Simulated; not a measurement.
# Na4HgP2, a composed functional: a self-consistent calculation at fixed positions

Program: an electronic-structure code (development build), plane waves with its own PAW datasets. The cell is a known structure type with other elements put in, at an estimated volume, with no exact symmetry. It was generated, and needn't be a real material.

## Input

Lengths are in Å, energies in eV and positions fractional. Keys for the starting density, mixing and convergence are left out.

```yaml
crystal:
  lattice:
    - [5.00288225, 0.0278785, -0.05828201]
    - [-2.47729737, 4.37171135, -0.01464862]
    - [-0.11481068, -3.00940644, 8.60680336]
  atoms:
    - { symbol: Na, position: [0.219309, 0.420838, 0.595704] }
    - { symbol: Na, position: [0.717825, 0.52286, 0.384739] }
    - { symbol: Hg, position: [0.962094, 0.024832, 0.028604] }
    - { symbol: P, position: [0.076659, 0.190783, 0.301497] }
    - { symbol: P, position: [0.952492, 0.802176, 0.710202] }
    - { symbol: Na, position: [0.430182, 0.761555, 0.239612] }
    - { symbol: Na, position: [0.612308, 0.178157, 0.789553] }
kpoints:
  mp_grid: { grid: [3, 3, 1], shift: [0, 0, 0] }
magnetization:
  spin_polarized: false
scf:
  occupations: { method: methfessel_paxton, width: 0.0551 }
hamiltonian:
  pseudopotentials: { kind: paw }
  xc:
    exchange: hjs_pbesol
    correlation: pbesol
    exx: { coeff: 0.174, omega: 0.189 }
basis:
  ecutwfc: 420
```

## Result

The hybrid ran on the mesh above. Its free energy and density were then corrected to a 4×4×2 mesh, by adding the change that a PBEsol run showed between the two meshes.

- Free energy: -21097.8226 eV per cell, -3013.9747 eV per atom (its zero depends on the PAW datasets)
- Valence electrons: 66
- k-points at the start of the run: 5
- Spin: not polarised

Electrons near each atom are the smooth valence density's integral over a sphere (radii in Å: Na 1.40, Hg 1.40, P 1.39). The spheres may overlap, only waves up to 11 Å⁻¹ are summed, and the values aren't ionic charges.

| Atom | Electrons |
|---|---|
| Na 1 | 8.35 |
| Na 2 | 8.33 |
| Hg 3 | 18.63 |
| P 4 | 4.55 |
| P 5 | 4.24 |
| Na 6 | 8.31 |
| Na 7 | 8.26 |

Long-wave Fourier components of the smooth valence density, as its integral over the cell times exp(-iG·r), in electrons:

| h k l | d, Å | Re | Im |
|---|---|---|---|
| 0 0 1 | 8.575 | 5.06 | -4.22 |
| 0 1 -1 | 4.337 | 16.1 | -2.15 |
| 0 0 2 | 4.287 | -1.43 | -2.00 |
| 1 0 0 | 4.282 | 8.61 | 4.79 |
| 1 -1 0 | 4.272 | 13.0 | 9.15 |
| 1 0 -1 | 4.171 | 11.7 | 4.76 |
| 0 1 0 | 4.125 | 7.18 | -4.13 |
| 1 -1 1 | 4.087 | 13.1 | -1.51 |
| 0 1 -2 | 3.657 | 3.78 | -0.21 |
| 1 -1 -1 | 3.606 | 1.28 | 10.5 |
| 1 0 1 | 3.562 | 10.3 | 5.49 |
| 1 0 -2 | 3.379 | 33.6 | 9.46 |
| 0 1 1 | 3.305 | 34.6 | 0.05 |
| 1 -1 2 | 3.294 | 33.9 | -2.89 |

This state isn't known to be the ground state.
